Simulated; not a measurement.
# Hf4As8Ir3Rh, r2SCAN: a self-consistent calculation at fixed positions

Program: an electronic-structure code (development build), plane waves with its own PAW datasets. The cell is a crystal's, with a point defect. It was generated, and needn't be a real material.

## Input

Lengths are in Å, energies in eV and positions fractional. Keys for the starting density, mixing and convergence are left out.

```yaml
crystal:
  lattice:
    - [5.79393, 0.008469, -0.009818]
    - [0.005285, 3.604225, 0.020409]
    - [-0.021814, 0.07266, 13.064214]
  atoms:
    - { symbol: Hf, position: [0.950002, 0.288937, 0.15916] }
    - { symbol: Hf, position: [0.480903, 0.800679, 0.670268] }
    - { symbol: Hf, position: [0.522902, 0.275103, 0.321685] }
    - { symbol: Hf, position: [0.966888, 0.821069, 0.841335] }
    - { symbol: As, position: [0.146789, 0.262275, 0.681083] }
    - { symbol: As, position: [0.334541, 0.659501, 0.189802] }
    - { symbol: As, position: [0.650061, 0.218167, 0.816172] }
    - { symbol: As, position: [0.843493, 0.851491, 0.301366] }
    - { symbol: Ir, position: [0.004545, 0.267673, 0.423] }
    - { symbol: Ir, position: [0.480692, 0.708817, 0.921881] }
    - { symbol: Rh, position: [0.500157, 0.288524, 0.093572] }
    - { symbol: Ir, position: [0.988804, 0.693617, 0.59581] }
    - { symbol: As, position: [0.197831, 0.248032, 0.976553] }
    - { symbol: As, position: [0.315045, 0.764342, 0.47259] }
    - { symbol: As, position: [0.687999, 0.278935, 0.546929] }
    - { symbol: As, position: [0.839776, 0.766664, 0.045398] }
kpoints:
  mp_grid: { grid: [3, 5, 2], shift: [0.5, 0.5, 0.0] }
magnetization:
  spin_polarized: false
scf:
  occupations: { method: fermi_dirac }
  lower_state_search: "off"
hamiltonian:
  pseudopotentials: { kind: paw }
  xc: r2scan
basis:
  ecutwfc: 500
```

## Result

- Free energy: -144115.7574 eV per cell, -9007.2348 eV per atom (its zero depends on the PAW datasets)
- Energy extrapolated to zero smearing: -144115.6107 eV per cell
- Valence electrons: 292
- k-points at the start of the run: 16
- Spin: not polarised

Electrons near each atom are the smooth valence density's integral over a sphere (radii in Å: Hf 1.40, As 1.40, Ir 1.40, Rh 1.40). The spheres may overlap, only waves up to 11 Å⁻¹ are summed, and the values aren't ionic charges.

| Atom | Electrons |
|---|---|
| Hf 1 | 24.44 |
| Hf 2 | 24.14 |
| Hf 3 | 24.15 |
| Hf 4 | 24.10 |
| As 5 | 14.96 |
| As 6 | 14.87 |
| As 7 | 14.70 |
| As 8 | 14.68 |
| Ir 9 | 16.12 |
| Ir 10 | 16.18 |
| Rh 11 | 16.85 |
| Ir 12 | 16.54 |
| As 13 | 14.52 |
| As 14 | 14.29 |
| As 15 | 14.48 |
| As 16 | 14.60 |

Long-wave Fourier components of the smooth valence density, as its integral over the cell times exp(-iG·r), in electrons:

| h k l | d, Å | Re | Im |
|---|---|---|---|
| 0 0 1 | 13.063 | 5.02 | -1.42 |
| 0 0 2 | 6.532 | -8.77 | -12.4 |
| 1 0 0 | 5.794 | 0.48 | 9.82 |
| 1 0 -1 | 5.303 | -1.72 | 2.58 |
| 1 0 1 | 5.290 | 10.8 | 5.11 |
| 0 0 3 | 4.354 | -0.10 | 7.16 |
| 1 0 -2 | 4.342 | 16.1 | -8.23 |
| 1 0 2 | 4.327 | -1.92 | -12.0 |
| 0 1 0 | 3.604 | -2.25 | -7.04 |
| 1 0 -3 | 3.487 | -32.5 | -5.88 |
| 0 1 1 | 3.484 | -39.9 | 16.9 |
| 1 0 3 | 3.475 | -37.0 | -16.0 |
| 0 1 -1 | 3.464 | 37.6 | -16.7 |
| 0 0 4 | 3.266 | -34.0 | -2.85 |

This state isn't known to be the ground state.
